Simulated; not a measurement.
# BrLiS4Zn, r2SCAN: a self-consistent calculation at fixed positions

Program: an electronic-structure code (development build), plane waves with its own PAW datasets. The cell is a known structure type with other elements put in, then strained and with its atoms displaced. It was generated, and needn't be a real material.

## Input

Lengths are in Å, energies in eV and positions fractional. Keys for the starting density, mixing and convergence are left out.

```yaml
crystal:
  lattice:
    - [0.074091, 6.275948, 0.05429]
    - [6.12651, 0.074091, -0.002278]
    - [3.10207, 3.13285, -4.664918]
  atoms:
    - { symbol: Br, position: [0.74178, 0.230787, 0.537] }
    - { symbol: Li, position: [0.528622, 0.530784, 0.954905] }
    - { symbol: S, position: [0.431991, 0.940127, 0.704378] }
    - { symbol: S, position: [0.072934, 0.145099, 0.26757] }
    - { symbol: S, position: [0.856104, 0.301533, 0.760071] }
    - { symbol: S, position: [0.681344, 0.58583, 0.231809] }
    - { symbol: Zn, position: [0.982043, 0.003699, 0.00883] }
kpoints:
  mp_grid: { grid: [4, 4, 4], shift: [0.5, 0.0, 0.0] }
magnetization:
  spin_polarized: false
scf:
  occupations: { method: fermi_dirac }
  lower_state_search: "off"
hamiltonian:
  pseudopotentials: { kind: paw }
  xc: r2scan
basis:
  ecutwfc: 500
```

## Result

- Free energy: -9944.0495 eV per cell, -1420.5785 eV per atom (its zero depends on the PAW datasets)
- Energy extrapolated to zero smearing: -9944.0407 eV per cell
- Valence electrons: 46
- k-points at the start of the run: 32
- Spin: not polarised

Electrons near each atom are the smooth valence density's integral over a sphere (radii in Å: Br 1.40, Li 1.40, S 1.32, Zn 1.40). The spheres may overlap, only waves up to 11 Å⁻¹ are summed, and the values aren't ionic charges.

| Atom | Electrons |
|---|---|
| Br 1 | 6.68 |
| Li 2 | 2.53 |
| S 3 | 5.42 |
| S 4 | 5.30 |
| S 5 | 5.55 |
| S 6 | 5.30 |
| Zn 7 | 11.18 |

Long-wave Fourier components of the smooth valence density, as its integral over the cell times exp(-iG·r), in electrons:

| h k l | d, Å | Re | Im |
|---|---|---|---|
| 1 0 0 | 5.258 | 8.60 | 10.3 |
| 1 0 1 | 5.173 | 8.20 | -6.15 |
| 0 1 1 | 5.131 | 7.90 | 7.40 |
| 0 1 0 | 5.126 | 10.2 | -8.38 |
| 0 0 1 | 4.690 | 6.80 | 0.87 |
| 1 1 1 | 4.436 | 6.65 | 0.10 |
| 1 -1 0 | 4.331 | 6.76 | 2.32 |
| 1 1 0 | 3.242 | 13.1 | -9.85 |
| 1 1 2 | 3.204 | 12.3 | 10.6 |
| 1 -1 -1 | 3.203 | 14.9 | 11.9 |
| 1 -1 1 | 3.162 | 12.4 | -10.0 |
| 2 0 1 | 3.137 | 3.03 | 1.79 |
| 0 2 1 | 3.063 | 4.14 | -2.32 |
| 1 0 -1 | 2.818 | 7.29 | 2.51 |

This state isn't known to be the ground state.
